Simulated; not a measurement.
# Cd2Yb4Se8, PBE: a self-consistent calculation at fixed positions

Program: an electronic-structure code (development build), plane waves with its own PAW datasets. The cell is a slab in vacuum. It was generated, and needn't be a real material.

## Input

Lengths are in Å, energies in eV and positions fractional. Keys for the starting density, mixing and convergence are left out.

```yaml
crystal:
  lattice:
    - [7.944326, 0.0, 0.0]
    - [0.060033, -7.997957, 0.0]
    - [0.0, 0.0, 14.195838]
  atoms:
    - { symbol: Cd, position: [0.17034, 0.81698, 0.161559] }
    - { symbol: Cd, position: [0.66963, 0.816586, 0.357509] }
    - { symbol: Yb, position: [0.948599, 0.317798, 0.244934] }
    - { symbol: Yb, position: [0.688037, 0.069902, 0.055942] }
    - { symbol: Yb, position: [0.675066, 0.56791, 0.072684] }
    - { symbol: Yb, position: [0.39099, 0.315326, 0.25555] }
    - { symbol: Se, position: [0.471714, 0.315821, 0.055507] }
    - { symbol: Se, position: [0.181101, 0.060037, 0.257841] }
    - { symbol: Se, position: [0.677782, 0.083076, 0.24676] }
    - { symbol: Se, position: [0.461504, 0.806854, 0.042489] }
    - { symbol: Se, position: [0.659011, 0.536939, 0.249317] }
    - { symbol: Se, position: [0.910666, 0.815668, 0.059036] }
    - { symbol: Se, position: [0.920381, 0.301038, 0.063418] }
    - { symbol: Se, position: [0.161495, 0.543957, 0.261105] }
kpoints:
  mp_grid: { grid: [3, 3, 1], shift: [0.5, 0.0, 0.0] }
magnetization:
  spin_polarized: false
scf:
  occupations: { method: gaussian, width: 0.0346 }
  lower_state_search: "off"
hamiltonian:
  pseudopotentials: { kind: paw }
  xc: pbe
basis:
  ecutwfc: 420
```

## Result

- Free energy: -115452.6368 eV per cell, -8246.6169 eV per atom (its zero depends on the PAW datasets)
- Energy extrapolated to zero smearing: -115452.6294 eV per cell
- Valence electrons: 264
- k-points at the start of the run: 5
- Spin: not polarised

Electrons near each atom are the smooth valence density's integral over a sphere (radii in Å: Cd 1.40, Yb 1.40, Se 1.40). The spheres may overlap, only waves up to 11 Å⁻¹ are summed, and the values aren't ionic charges.

| Atom | Electrons |
|---|---|
| Cd 1 | 18.84 |
| Cd 2 | 18.57 |
| Yb 3 | 22.20 |
| Yb 4 | 22.19 |
| Yb 5 | 22.24 |
| Yb 6 | 22.12 |
| Se 7 | 15.10 |
| Se 8 | 15.20 |
| Se 9 | 15.06 |
| Se 10 | 15.02 |
| Se 11 | 15.15 |
| Se 12 | 15.08 |
| Se 13 | 15.09 |
| Se 14 | 15.24 |

Long-wave Fourier components of the smooth valence density, as its integral over the cell times exp(-iG·r), in electrons:

| h k l | d, Å | Re | Im |
|---|---|---|---|
| 0 0 1 | 14.196 | 98.9 | -181 |
| 0 1 0 | 7.998 | -4.66 | -12.6 |
| 1 0 0 | 7.944 | -18.6 | 41.9 |
| 0 0 2 | 7.098 | -39.7 | -65.1 |
| 0 1 1 | 6.968 | -17.7 | 7.94 |
| 0 1 -1 | 6.968 | 20.0 | -11.9 |
| 1 0 1 | 6.932 | 0.86 | 31.1 |
| 1 0 -1 | 6.932 | -21.4 | 26.1 |
| 1 1 0 | 5.657 | -1.11 | -0.85 |
| 1 -1 0 | 5.615 | 4.75 | 6.35 |
| 0 1 2 | 5.309 | 14.8 | 35.4 |
| 0 1 -2 | 5.309 | 20.6 | 29.7 |
| 1 0 2 | 5.293 | -11.2 | 36.7 |
| 1 0 -2 | 5.293 | -31.9 | 45.5 |

This state isn't known to be the ground state.
